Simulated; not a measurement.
# As2Te2K2, PBE0: a self-consistent calculation at fixed positions

Program: an electronic-structure code (development build), plane waves with its own PAW datasets. The cell is a known structure type with other elements put in, at an estimated volume. It was generated, and needn't be a real material.

## Input

Lengths are in Å, energies in eV and positions fractional. Keys for the starting density, mixing and convergence are left out.

```yaml
crystal:
  lattice:
    - [2.34116, 4.055007, 0.0]
    - [-2.34116, 4.055007, 0.0]
    - [0.0, 0.0, 10.36636]
  atoms:
    - { symbol: As, position: [0.3333, 0.3334, 0.25] }
    - { symbol: As, position: [0.6666, 0.6667, 0.75] }
    - { symbol: Te, position: [0.3333, 0.3334, 0.75] }
    - { symbol: Te, position: [0.6666, 0.6667, 0.25] }
    - { symbol: K, position: [0.0, 0.0, 0.0] }
    - { symbol: K, position: [0.0, 0.0, 0.5] }
kpoints:
  mp_grid: { grid: [3, 3, 1], shift: [0, 0, 0] }
magnetization:
  spin_polarized: false
scf:
  occupations: { method: fermi_dirac, width: 0.1133 }
hamiltonian:
  pseudopotentials: { kind: paw }
  xc: pbe0
basis:
  ecutwfc: 420
```

## Result

The hybrid ran on the mesh above. Its free energy and density were then corrected to a 5×5×2 mesh, by adding the change that a PBE run showed between the two meshes.

- Free energy: -26760.4824 eV per cell, -4460.0804 eV per atom (its zero depends on the PAW datasets)
- Valence electrons: 80
- k-points at the start of the run: 4
- Spin: not polarised

Electrons near each atom are the smooth valence density's integral over a sphere (radii in Å: As 1.40, Te 1.40, K 1.40). The spheres may overlap, only waves up to 11 Å⁻¹ are summed, and the values aren't ionic charges.

| Atom | Electrons |
|---|---|
| As 1 | 13.93 |
| As 2 | 13.93 |
| Te 3 | 14.14 |
| Te 4 | 14.14 |
| K 5 | 7.82 |
| K 6 | 7.82 |

Long-wave Fourier components of the smooth valence density, as its integral over the cell times exp(-iG·r), in electrons:

| h k l | d, Å | Re | Im |
|---|---|---|---|
| 0 0 2 | 5.183 | -37.7 | 0.00 |
| 0 1 0 | 4.055 | -11.1 | 0.01 |
| 1 0 0 | 4.055 | -11.1 | -0.01 |
| 1 1 0 | 4.055 | -11.1 | 0.00 |
| 0 1 1 | 3.776 | -0.52 | 0.00 |
| 0 1 -1 | 3.776 | 0.52 | 0.00 |
| 1 0 1 | 3.776 | -0.52 | 0.00 |
| 1 0 -1 | 3.776 | 0.52 | 0.00 |
| 1 1 1 | 3.776 | 0.52 | 0.00 |
| 1 1 -1 | 3.776 | -0.52 | 0.00 |
| 0 1 2 | 3.194 | 30.9 | -0.01 |
| 0 1 -2 | 3.194 | 30.9 | -0.01 |
| 1 0 2 | 3.194 | 30.9 | 0.01 |
| 1 0 -2 | 3.194 | 30.9 | 0.01 |

This state isn't known to be the ground state.
